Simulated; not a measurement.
# O6La2V, B3LYP5: a self-consistent calculation at fixed positions

Program: an electronic-structure code (development build), plane waves with its own PAW datasets. The cell is a known structure type with other elements put in, at an estimated volume. It was generated, and needn't be a real material.

## Input

Lengths are in Å, energies in eV and positions fractional. Keys for the starting density, mixing and convergence are left out.

```yaml
crystal:
  lattice:
    - [0.0, 4.038141, 0.0]
    - [4.038141, 0.0, 0.0]
    - [2.01907, 2.01907, -7.895558]
  atoms:
    - { symbol: O, position: [0.31, 0.31, 0.88] }
    - { symbol: O, position: [0.69, 0.19, 0.12] }
    - { symbol: O, position: [0.81, 0.81, 0.88] }
    - { symbol: O, position: [0.19, 0.69, 0.12] }
    - { symbol: O, position: [0.75, 0.25, 0.5] }
    - { symbol: O, position: [0.25, 0.75, 0.5] }
    - { symbol: La, position: [0.174, 0.174, 0.652] }
    - { symbol: La, position: [0.826, 0.826, 0.348] }
    - { symbol: V, position: [0.5, 0.5, 0.0] }
kpoints:
  mp_grid: { grid: [3, 3, 2], shift: [0, 0, 0] }
magnetization:
  spin_polarized: false
scf:
  occupations: { method: fermi_dirac }
hamiltonian:
  pseudopotentials: { kind: paw }
  xc: b3lyp5
basis:
  ecutwfc: 420
```

## Result

The hybrid ran on the mesh above. Its free energy and density were then corrected to a 5×5×3 mesh, by adding the change that a BLYP run showed between the two meshes.

- Free energy: -18854.6199 eV per cell, -2094.9578 eV per atom (its zero depends on the PAW datasets)
- Valence electrons: 71
- k-points at the start of the run: 8
- Spin: not polarised

Electrons near each atom are the smooth valence density's integral over a sphere (radii in Å: O 0.95, La 1.40, V 1.40). The spheres may overlap, only waves up to 11 Å⁻¹ are summed, and the values aren't ionic charges.

| Atom | Electrons |
|---|---|
| O 1 | 5.72 |
| O 2 | 5.72 |
| O 3 | 5.72 |
| O 4 | 5.72 |
| O 5 | 5.77 |
| O 6 | 5.77 |
| La 7 | 8.38 |
| La 8 | 8.38 |
| V 9 | 14.73 |

Long-wave Fourier components of the smooth valence density, as its integral over the cell times exp(-iG·r), in electrons:

| h k l | d, Å | Re | Im |
|---|---|---|---|
| 0 0 1 | 7.896 | 6.50 | 0.00 |
| 0 0 2 | 3.948 | 17.6 | 0.00 |
| 0 1 0 | 3.912 | -4.12 | 0.00 |
| 0 1 1 | 3.912 | -4.12 | 0.00 |
| 1 0 0 | 3.912 | -4.12 | 0.00 |
| 1 0 1 | 3.912 | -4.12 | 0.00 |
| 0 1 2 | 3.204 | -17.4 | 0.00 |
| 1 0 2 | 3.204 | -17.4 | 0.00 |
| 1 0 -1 | 3.204 | -17.4 | 0.00 |
| 0 1 -1 | 3.204 | -17.4 | 0.00 |
| 1 1 1 | 2.855 | 6.43 | 0.00 |
| 1 -1 0 | 2.855 | 6.43 | 0.00 |
| 1 -1 -1 | 2.685 | 12.2 | -11.5 |
| 1 1 0 | 2.685 | 12.2 | 11.5 |

This state isn't known to be the ground state.
